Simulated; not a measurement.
# Mn2C2O6, PBEsol: a self-consistent calculation at fixed positions

Program: an electronic-structure code (development build), plane waves with its own PAW datasets. The cell is a known structure type with other elements put in, at an estimated volume. It was generated, and needn't be a real material.

## Input

Lengths are in Å, energies in eV and positions fractional. Keys for the starting density, mixing and convergence are left out.

```yaml
crystal:
  lattice:
    - [1.82772, -1.680674, -3.809391]
    - [-1.82772, 4.163675, 0.0]
    - [3.828696, 1.680674, 3.809391]
  symmetry: { detect: false, time_reversal: true }
  atoms:
    - { symbol: Mn, position: [0.0, 0.0, 0.0], spin: 4.5 }
    - { symbol: Mn, position: [0.0, 0.5, 0.5], spin: -4.5 }
    - { symbol: C, position: [0.5, 0.25, 0.75] }
    - { symbol: C, position: [0.5, 0.75, 0.25] }
    - { symbol: O, position: [0.5, 0.75, 0.75] }
    - { symbol: O, position: [0.0, 0.75, 0.75] }
    - { symbol: O, position: [0.0, 0.25, 0.75] }
    - { symbol: O, position: [0.5, 0.25, 0.25] }
    - { symbol: O, position: [0.0, 0.25, 0.25] }
    - { symbol: O, position: [0.0, 0.75, 0.25] }
kpoints:
  mp_grid: { grid: [5, 5, 4], shift: [0.5, 0.0, 0.5] }
magnetization:
  spin_polarized: true
scf:
  occupations: { method: fermi_dirac, width: 0.1246 }
hamiltonian:
  pseudopotentials: { kind: paw }
  xc: pbesol
basis:
  ecutwfc: 420
```

## Result

- Free energy: -11574.0449 eV per cell, -1157.4045 eV per atom (its zero depends on the PAW datasets)
- Energy extrapolated to zero smearing: -11573.9060 eV per cell
- Valence electrons: 74
- k-points at the start of the run: 50
- Spin: collinear
- Total spin moment of the cell: about 0.3 μB

Electrons near each atom are the smooth valence density's integral over a sphere (radii in Å: Mn 1.40, C 1.06, O 0.95). The spheres may overlap, only waves up to 11 Å⁻¹ are summed, and the values aren't ionic charges. The spin moments are the program's own, from other spheres that don't overlap.

| Atom | Electrons | Spin moment, μB |
|---|---|---|
| Mn 1 | 16.83 | 1.72 |
| Mn 2 | 16.84 | -1.73 |
| C 3 | 2.84 | 0.23 |
| C 4 | 2.84 | 0.23 |
| O 5 | 5.64 | -0.04 |
| O 6 | 5.64 | -0.04 |
| O 7 | 5.64 | -0.04 |
| O 8 | 5.64 | -0.04 |
| O 9 | 5.64 | -0.04 |
| O 10 | 5.64 | -0.04 |

Long-wave Fourier components of the smooth valence density, as its integral over the cell times exp(-iG·r), in electrons:

| h k l | d, Å | Re | Im |
|---|---|---|---|
| 0 1 -1 | 3.488 | 26.9 | 0.00 |
| 1 0 0 | 3.488 | 26.9 | 0.00 |
| 1 -1 -1 | 3.488 | 26.9 | 0.00 |
| 0 1 1 | 2.719 | 14.4 | 0.00 |
| 1 -1 1 | 2.719 | 14.4 | 0.00 |
| 1 0 -2 | 2.719 | 14.4 | 0.00 |
| 0 0 2 | 2.505 | -7.84 | 0.00 |
| 1 1 -1 | 2.274 | 12.4 | 0.00 |
| 1 -2 0 | 2.274 | 12.4 | 0.00 |
| 2 -1 -1 | 2.274 | 12.4 | 0.00 |
| 0 2 0 | 1.905 | -4.32 | 0.00 |
| 2 0 -2 | 1.905 | -4.32 | 0.00 |
| 2 -2 0 | 1.905 | -4.32 | 0.00 |
| 0 2 -2 | 1.744 | 28.5 | 0.00 |

This state isn't known to be the ground state.
